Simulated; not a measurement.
# Fe2Cr4N8, a composed functional: a self-consistent calculation at fixed positions

Program: an electronic-structure code (development build), plane waves with its own PAW datasets. The cell is a known structure type with other elements put in, at an estimated volume. It was generated, and needn't be a real material.

## Input

Lengths are in Å, energies in eV and positions fractional. Keys for the starting density, mixing and convergence are left out.

```yaml
crystal:
  lattice:
    - [2.95352308, 0.0, 0.0]
    - [1.47676154, -4.87436284, 0.0]
    - [0.0, 0.0, -9.98679283]
  atoms:
    - { symbol: Fe, position: [0.1128, 0.7744, 0.75] }
    - { symbol: Fe, position: [0.8872, 0.2256, 0.25] }
    - { symbol: Cr, position: [0.3686, 0.2628, 0.9286] }
    - { symbol: Cr, position: [0.6314, 0.7372, 0.4286] }
    - { symbol: Cr, position: [0.6314, 0.7372, 0.0714] }
    - { symbol: Cr, position: [0.3686, 0.2628, 0.5714] }
    - { symbol: "N", position: [0.0, 0.0, 0.0] }
    - { symbol: "N", position: [0.0, 0.0, 0.5] }
    - { symbol: "N", position: [0.4656, 0.0688, 0.75] }
    - { symbol: "N", position: [0.5344, 0.9312, 0.25] }
    - { symbol: "N", position: [0.264, 0.472, 0.3891] }
    - { symbol: "N", position: [0.736, 0.528, 0.8891] }
    - { symbol: "N", position: [0.736, 0.528, 0.6109] }
    - { symbol: "N", position: [0.264, 0.472, 0.1109] }
kpoints:
  mp_grid: { grid: [6, 4, 2], shift: [0.5, 0.0, 0.5] }
magnetization:
  spin_polarized: false
scf:
  occupations: { method: fermi_dirac, width: 0.0164 }
  lower_state_search: "off"
hamiltonian:
  pseudopotentials: { kind: paw }
  xc: { exchange: { b88: 0.36, rpw86: 0.64 }, correlation: pbe }
basis:
  ecutwfc: 420
```

## Result

- Free energy: -25670.4259 eV per cell, -1833.6019 eV per atom (its zero depends on the PAW datasets)
- Energy extrapolated to zero smearing: -25670.4135 eV per cell
- Valence electrons: 128
- k-points at the start of the run: 12
- Spin: not polarised

Electrons near each atom are the smooth valence density's integral over a sphere (radii in Å: Fe 1.40, Cr 1.40, N 1.02). The spheres may overlap, only waves up to 11 Å⁻¹ are summed, and the values aren't ionic charges.

| Atom | Electrons |
|---|---|
| Fe 1 | 15.44 |
| Fe 2 | 15.44 |
| Cr 3 | 13.97 |
| Cr 4 | 13.97 |
| Cr 5 | 13.97 |
| Cr 6 | 13.97 |
| N 7 | 4.76 |
| N 8 | 4.76 |
| N 9 | 4.76 |
| N 10 | 4.76 |
| N 11 | 4.77 |
| N 12 | 4.77 |
| N 13 | 4.77 |
| N 14 | 4.77 |

Long-wave Fourier components of the smooth valence density, as its integral over the cell times exp(-iG·r), in electrons:

| h k l | d, Å | Re | Im |
|---|---|---|---|
| 0 0 2 | 4.993 | 4.62 | 0.00 |
| 0 1 0 | 4.874 | -0.06 | 0.00 |
| 0 1 1 | 4.380 | -5.27 | 0.00 |
| 0 1 -1 | 4.380 | 5.27 | 0.00 |
| 0 1 2 | 3.488 | -7.76 | 0.00 |
| 0 1 -2 | 3.488 | -7.76 | 0.00 |
| 1 0 0 | 2.827 | -8.52 | 0.00 |
| 1 1 0 | 2.827 | -8.53 | 0.00 |
| 0 1 3 | 2.749 | 50.6 | 0.00 |
| 0 1 -3 | 2.749 | -50.6 | 0.00 |
| 1 0 1 | 2.720 | 18.4 | 0.00 |
| 1 0 -1 | 2.720 | -18.4 | 0.00 |
| 1 1 1 | 2.720 | -18.4 | 0.00 |
| 1 1 -1 | 2.720 | 18.4 | 0.00 |

This state isn't known to be the ground state.
